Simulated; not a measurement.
# Cr4Hf2O8, PBE +U: a self-consistent calculation at fixed positions

Program: an electronic-structure code (development build), plane waves with its own PAW datasets. The cell is a known structure type with other elements put in, at an estimated volume. It was generated, and needn't be a real material.

## Input

Lengths are in Å, energies in eV and positions fractional. Keys for the starting density, mixing and convergence are left out.

```yaml
crystal:
  lattice:
    - [0.0, 0.0, 2.99884499]
    - [0.0, -9.53969296, 0.0]
    - [4.65079127, 0.0, 1.4994225]
  atoms:
    - { symbol: Cr, position: [0.874, 0.935, 0.252] }
    - { symbol: Cr, position: [0.126, 0.065, 0.748] }
    - { symbol: Cr, position: [0.874, 0.565, 0.252] }
    - { symbol: Cr, position: [0.126, 0.435, 0.748] }
    - { symbol: Hf, position: [0.616, 0.75, 0.768] }
    - { symbol: Hf, position: [0.384, 0.25, 0.232] }
    - { symbol: O, position: [0.5, 0.0, 0.0] }
    - { symbol: O, position: [0.5, 0.5, 0.0] }
    - { symbol: O, position: [0.94, 0.75, 0.12] }
    - { symbol: O, position: [0.06, 0.25, 0.88] }
    - { symbol: O, position: [0.764, 0.1, 0.472] }
    - { symbol: O, position: [0.236, 0.9, 0.528] }
    - { symbol: O, position: [0.764, 0.4, 0.472] }
    - { symbol: O, position: [0.236, 0.6, 0.528] }
kpoints:
  mp_grid: { grid: [6, 2, 4], shift: [0.0, 0.0, 0.0] }
magnetization:
  spin_polarized: true
scf:
  occupations: { method: fermi_dirac }
hamiltonian:
  pseudopotentials: { kind: paw }
  xc: pbe
  hubbard: { projectors: atomic, sites: [{ species: Cr, l: d, u_eff: 3.85 }] }
basis:
  ecutwfc: 420
```

## Result

- Free energy: -49486.4703 eV per cell, -3534.7479 eV per atom (its zero depends on the PAW datasets)
- Energy extrapolated to zero smearing: -49486.4008 eV per cell
- Valence electrons: 156
- k-points at the start of the run: 28 (the crystal's symmetry wasn't imposed)
- Spin: collinear
- Total spin moment of the cell: about 0.0 μB

Electrons near each atom are the smooth valence density's integral over a sphere (radii in Å: Cr 1.40, Hf 1.40, O 0.95). The spheres may overlap, only waves up to 11 Å⁻¹ are summed, and the values aren't ionic charges. The spin moments are the program's own, from other spheres that don't overlap.

| Atom | Electrons | Spin moment, μB |
|---|---|---|
| Cr 1 | 14.64 | 2.63 |
| Cr 2 | 14.64 | 2.63 |
| Cr 3 | 14.64 | -2.63 |
| Cr 4 | 14.64 | -2.63 |
| Hf 5 | 24.03 | 0.00 |
| Hf 6 | 24.03 | 0.00 |
| O 7 | 5.82 | 0.01 |
| O 8 | 5.82 | -0.01 |
| O 9 | 5.86 | 0.00 |
| O 10 | 5.86 | 0.00 |
| O 11 | 5.84 | 0.00 |
| O 12 | 5.84 | 0.00 |
| O 13 | 5.84 | 0.00 |
| O 14 | 5.84 | 0.00 |

Long-wave Fourier components of the smooth valence density, as its integral over the cell times exp(-iG·r), in electrons:

| h k l | d, Å | Re | Im |
|---|---|---|---|
| 0 2 0 | 4.770 | -4.71 | 0.00 |
| 0 0 1 | 4.651 | 1.63 | 0.00 |
| 0 1 1 | 4.181 | -18.3 | 0.00 |
| 0 1 -1 | 4.181 | 18.3 | 0.00 |
| 0 2 1 | 3.330 | -7.72 | 0.00 |
| 0 2 -1 | 3.330 | -7.72 | 0.00 |
| 1 0 1 | 2.854 | 1.60 | 0.00 |
| 1 0 0 | 2.854 | 1.60 | 0.00 |
| 1 1 1 | 2.734 | 24.8 | 0.00 |
| 1 -1 1 | 2.734 | -24.8 | 0.00 |
| 1 1 0 | 2.734 | -24.8 | 0.00 |
| 1 -1 0 | 2.734 | 24.8 | 0.00 |
| 0 3 1 | 2.625 | 55.5 | 0.00 |
| 0 3 -1 | 2.625 | -55.5 | 0.00 |

This state isn't known to be the ground state.
